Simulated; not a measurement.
# MnNbP6, r2SCAN: a self-consistent calculation at fixed positions

Program: an electronic-structure code (development build), plane waves with its own PAW datasets. The cell is a known structure type with other elements put in, then strained and with its atoms displaced. It was generated, and needn't be a real material.

## Input

Lengths are in Å, energies in eV and positions fractional. Keys for the starting density, mixing and convergence are left out.

```yaml
crystal:
  lattice:
    - [5.993216, -0.003207, 0.008899]
    - [-2.999385, 5.194177, 0.014043]
    - [0.009783, -3.44268, 5.316914]
  atoms:
    - { symbol: Mn, position: [0.505923, 0.987873, 0.495003] }
    - { symbol: Nb, position: [0.993048, 0.987946, 0.996584] }
    - { symbol: P, position: [0.335658, 0.48737, 0.230031] }
    - { symbol: P, position: [0.751776, 0.091436, 0.232723] }
    - { symbol: P, position: [0.138715, 0.916782, 0.240295] }
    - { symbol: P, position: [0.66119, 0.518767, 0.750232] }
    - { symbol: P, position: [0.23092, 0.895796, 0.752634] }
    - { symbol: P, position: [0.865979, 0.10174, 0.761052] }
kpoints:
  mp_grid: { grid: [4, 4, 4], shift: [0.0, 0.0, 0.0] }
magnetization:
  spin_polarized: false
scf:
  occupations: { method: tetrahedron }
  lower_state_search: "off"
hamiltonian:
  pseudopotentials: { kind: paw }
  xc: r2scan
basis:
  ecutwfc: 500
```

## Result

- Free energy: -13013.7317 eV per cell, -1626.7165 eV per atom (its zero depends on the PAW datasets)
- Valence electrons: 58
- k-points at the start of the run: 36
- Spin: not polarised

Electrons near each atom are the smooth valence density's integral over a sphere (radii in Å: Mn 1.40, Nb 1.40, P 1.39). The spheres may overlap, only waves up to 11 Å⁻¹ are summed, and the values aren't ionic charges.

| Atom | Electrons |
|---|---|
| Mn 1 | 14.97 |
| Nb 2 | 13.03 |
| P 3 | 4.45 |
| P 4 | 4.55 |
| P 5 | 4.65 |
| P 6 | 4.54 |
| P 7 | 4.51 |
| P 8 | 4.52 |

Long-wave Fourier components of the smooth valence density, as its integral over the cell times exp(-iG·r), in electrons:

| h k l | d, Å | Re | Im |
|---|---|---|---|
| 0 0 1 | 5.329 | -1.39 | -0.14 |
| 1 0 0 | 4.944 | -1.48 | 0.88 |
| 1 -1 0 | 4.941 | -1.31 | 1.26 |
| 0 1 -1 | 4.928 | -1.70 | 0.13 |
| 0 1 0 | 4.369 | 25.8 | 1.71 |
| 1 -1 1 | 4.353 | 25.8 | -0.64 |
| 1 0 -1 | 4.340 | 25.6 | -0.99 |
| 1 0 1 | 3.176 | 15.8 | 0.61 |
| 1 -1 -1 | 3.169 | 15.5 | -1.65 |
| 0 1 -2 | 3.156 | 15.6 | 0.20 |
| 1 -2 1 | 2.999 | 12.6 | -2.86 |
| 2 -1 0 | 2.997 | 13.2 | -1.73 |
| 1 1 -1 | 2.996 | 13.0 | 0.80 |
| 0 1 1 | 2.731 | -3.78 | -0.71 |

This state isn't known to be the ground state.
